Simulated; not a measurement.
# BaTiO3, PBE0: a self-consistent calculation at fixed positions

Program: an electronic-structure code (development build), plane waves with its own PAW datasets. The cell matches entry 9014074 of the Crystallography Open Database, at 0.991 times its volume per atom.

## Input

Lengths are in Å, energies in eV and positions fractional. Keys for the starting density, mixing and convergence are left out.

```yaml
crystal:
  lattice:
    - [3.99274624, 0.0, 0.0]
    - [0.01010077, 3.99273627, 0.0]
    - [0.01010077, 0.01008083, 3.99271633]
  atoms:
    - { symbol: Ba, position: [0.0, 0.0, 0.0] }
    - { symbol: Ti, position: [0.487, 0.487, 0.487], spin: 1.0 }
    - { symbol: O, position: [0.5092, 0.5092, 0.0189] }
    - { symbol: O, position: [0.0189, 0.5092, 0.5092] }
    - { symbol: O, position: [0.5092, 0.0189, 0.5092] }
kpoints:
  mp_grid: { grid: [3, 3, 3], shift: [0, 0, 0] }
magnetization:
  spin_polarized: true
scf:
  occupations: { method: gaussian, width: 0.0289 }
hamiltonian:
  pseudopotentials: { kind: paw }
  xc: pbe0
basis:
  ecutwfc: 420
```

## Result

The hybrid ran on the mesh above. Its free energy and density were then corrected to a 5×5×5 mesh, by adding the change that a PBE run showed between the two meshes.

- Free energy: -10162.9955 eV per cell, -2032.5991 eV per atom (its zero depends on the PAW datasets)
- Valence electrons: 40
- k-points at the start of the run: 6
- Spin: collinear, with every site's spin moment under 0.01 μB

Electrons near each atom are the smooth valence density's integral over a sphere (radii in Å: Ba 1.40, Ti 1.40, O 0.95). The spheres may overlap, only waves up to 11 Å⁻¹ are summed, and the values aren't ionic charges.

| Atom | Electrons |
|---|---|
| Ba 1 | 7.43 |
| Ti 2 | 11.88 |
| O 3 | 5.77 |
| O 4 | 5.77 |
| O 5 | 5.77 |

Long-wave Fourier components of the smooth valence density, as its integral over the cell times exp(-iG·r), in electrons:

| h k l | d, Å | Re | Im |
|---|---|---|---|
| 0 0 1 | 3.993 | -8.48 | -0.74 |
| 0 1 0 | 3.993 | -8.48 | -0.74 |
| 1 0 0 | 3.993 | -8.48 | -0.74 |
| 1 1 0 | 2.827 | 5.46 | 2.19 |
| 0 1 1 | 2.827 | 5.46 | 2.19 |
| 1 0 1 | 2.827 | 5.46 | 2.19 |
| 0 1 -1 | 2.820 | 5.42 | 0.00 |
| 1 0 -1 | 2.820 | 5.42 | 0.00 |
| 1 -1 0 | 2.820 | 5.42 | 0.00 |
| 1 1 1 | 2.311 | 7.01 | -3.98 |
| 1 1 -1 | 2.303 | 7.09 | -1.33 |
| 1 -1 1 | 2.303 | 7.09 | -1.33 |
| 1 -1 -1 | 2.303 | 7.09 | 1.33 |
| 0 0 2 | 1.996 | 14.6 | -0.68 |

This state isn't known to be the ground state. A hybrid can settle in a wrong state on a partly filled d or f shell, so these values are doubtful.
